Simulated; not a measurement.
# SbAgLi2, PBE: a self-consistent calculation at fixed positions

Program: an electronic-structure code (development build), plane waves with its own PAW datasets. The cell is a crystal's, with a point defect. It was generated, and needn't be a real material.

## Input

Lengths are in Å, energies in eV and positions fractional. Keys for the starting density, mixing and convergence are left out.

```yaml
crystal:
  lattice:
    - [0.016764, 3.398884, 3.352273]
    - [3.396272, -0.00559, 3.374628]
    - [3.330649, 3.355615, 0.060033]
  atoms:
    - { symbol: Sb, position: [0.758858, 0.759137, 0.758365] }
    - { symbol: Ag, position: [0.004899, 0.985064, 0.038951] }
    - { symbol: Li, position: [0.269499, 0.285664, 0.216207] }
    - { symbol: Li, position: [0.511596, 0.505289, 0.501731] }
kpoints:
  mp_grid: { grid: [5, 5, 5], shift: [0.5, 0.0, 0.5] }
magnetization:
  spin_polarized: false
scf:
  occupations: { method: fermi_dirac, width: 0.0773 }
  lower_state_search: "off"
hamiltonian:
  pseudopotentials: { kind: paw }
  xc: pbe
basis:
  ecutwfc: 420
```

## Result

- Free energy: -14486.2060 eV per cell, -3621.5515 eV per atom (its zero depends on the PAW datasets)
- Energy extrapolated to zero smearing: -14486.2057 eV per cell
- Valence electrons: 40
- k-points at the start of the run: 63
- Spin: not polarised

Electrons near each atom are the smooth valence density's integral over a sphere (radii in Å: Sb 1.40, Ag 1.40, Li 1.40). The spheres may overlap, only waves up to 11 Å⁻¹ are summed, and the values aren't ionic charges.

| Atom | Electrons |
|---|---|
| Sb 1 | 13.16 |
| Ag 2 | 18.07 |
| Li 3 | 2.55 |
| Li 4 | 2.63 |

Long-wave Fourier components of the smooth valence density, as the integral over the cell of the density times exp(-iG·r), in electrons:

| h k l | d, Å | Re | Im |
|---|---|---|---|
| 0 1 0 | 3.911 | 12.7 | 10.2 |
| 1 1 1 | 3.903 | 10.9 | -11.0 |
| 1 0 0 | 3.876 | 13.0 | 8.33 |
| 0 0 1 | 3.810 | 13.1 | 5.03 |
| 1 0 1 | 3.380 | 3.46 | -3.01 |
| 0 1 1 | 3.354 | 3.81 | -1.04 |
| 1 1 0 | 3.333 | 4.04 | 2.41 |
| 1 -1 0 | 2.398 | 20.6 | -1.18 |
| 1 2 1 | 2.394 | 20.3 | -3.28 |
| 2 1 1 | 2.387 | 20.1 | -4.45 |
| 1 1 2 | 2.363 | 19.3 | -5.83 |
| 0 1 -1 | 2.359 | 19.7 | 2.64 |
| 1 0 -1 | 2.335 | 19.9 | 1.50 |
| 2 0 1 | 2.044 | 5.77 | -6.75 |

This state isn't known to be the ground state.
